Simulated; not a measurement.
# Eu4Pt8, PBE +U: a self-consistent calculation at fixed positions

Program: an electronic-structure code (development build), plane waves with its own PAW datasets. The cell matches entry 1524316 of the Crystallography Open Database, at 1.024 times its volume per atom.

## Input

Lengths are in Å, energies in eV and positions fractional. Keys for the starting density, mixing and convergence are left out.

```yaml
crystal:
  lattice:
    - [3.89670798, 3.89670798, 7.79341597]
    - [7.79341597, 3.89670798, 3.89670798]
    - [3.89670798, 7.79341597, 3.89670798]
  atoms:
    - { symbol: Eu, position: [0.0, 0.0, 0.0] }
    - { symbol: Eu, position: [0.5, 0.5, 0.5] }
    - { symbol: Eu, position: [0.125, 0.125, 0.125] }
    - { symbol: Eu, position: [0.625, 0.625, 0.625] }
    - { symbol: Pt, position: [0.3125, 0.3125, 0.3125] }
    - { symbol: Pt, position: [0.8125, 0.8125, 0.8125] }
    - { symbol: Pt, position: [0.0625, 0.5625, 0.0625] }
    - { symbol: Pt, position: [0.5625, 0.0625, 0.5625] }
    - { symbol: Pt, position: [0.0625, 0.5625, 0.5625] }
    - { symbol: Pt, position: [0.5625, 0.0625, 0.0625] }
    - { symbol: Pt, position: [0.0625, 0.0625, 0.5625] }
    - { symbol: Pt, position: [0.5625, 0.5625, 0.0625] }
kpoints:
  mp_grid: { grid: [4, 4, 4], shift: [0.0, 0.0, 0.0] }
magnetization:
  spin_polarized: true
scf:
  occupations: { method: fermi_dirac }
hamiltonian:
  pseudopotentials: { kind: paw }
  xc: pbe
  hubbard: { projectors: atomic, sites: [{ species: Eu, l: f, u_eff: 5.12 }] }
basis:
  ecutwfc: 420
```

## Result

- Free energy: -135260.2165 eV per cell, -11271.6847 eV per atom (its zero depends on the PAW datasets)
- Energy extrapolated to zero smearing: -135260.1126 eV per cell
- Valence electrons: 212
- k-points at the start of the run: 13
- Spin: collinear

Electrons near each atom are the smooth valence density's integral over a sphere (radii in Å: Eu 1.40, Pt 1.40). The spheres may overlap, only waves up to 11 Å⁻¹ are summed, and the values aren't ionic charges. The spin moments are the program's own, from other spheres that don't overlap.

| Atom | Electrons | Spin moment, μB |
|---|---|---|
| Eu 1 | 14.95 | 6.93 |
| Eu 2 | 14.95 | 6.93 |
| Eu 3 | 14.95 | 6.93 |
| Eu 4 | 14.95 | 6.93 |
| Pt 5 | 17.03 | -0.04 |
| Pt 6 | 17.03 | -0.04 |
| Pt 7 | 17.03 | -0.04 |
| Pt 8 | 17.03 | -0.04 |
| Pt 9 | 17.03 | -0.04 |
| Pt 10 | 17.03 | -0.04 |
| Pt 11 | 17.03 | -0.04 |
| Pt 12 | 17.03 | -0.04 |

Long-wave Fourier components of the smooth valence density, as its integral over the cell times exp(-iG·r), in electrons:

| h k l | d, Å | Re | Im |
|---|---|---|---|
| 0 1 1 | 4.500 | -14.6 | 14.6 |
| 1 0 1 | 4.500 | -14.6 | 14.6 |
| 1 1 0 | 4.500 | -14.6 | 14.6 |
| 2 2 2 | 4.500 | -14.7 | -14.7 |
| 0 1 -1 | 2.755 | 35.9 | 0.00 |
| 1 0 -1 | 2.755 | 35.9 | 0.00 |
| 1 -1 0 | 2.755 | 35.9 | 0.00 |
| 2 3 3 | 2.755 | 35.9 | 0.00 |
| 3 2 3 | 2.755 | 35.9 | 0.00 |
| 3 3 2 | 2.755 | 35.9 | 0.00 |
| 0 0 2 | 2.350 | 38.5 | -38.5 |
| 0 2 0 | 2.350 | 38.5 | -38.5 |
| 2 0 0 | 2.350 | 38.5 | -38.5 |
| 1 2 3 | 2.350 | 38.5 | 38.5 |

This state isn't known to be the ground state.
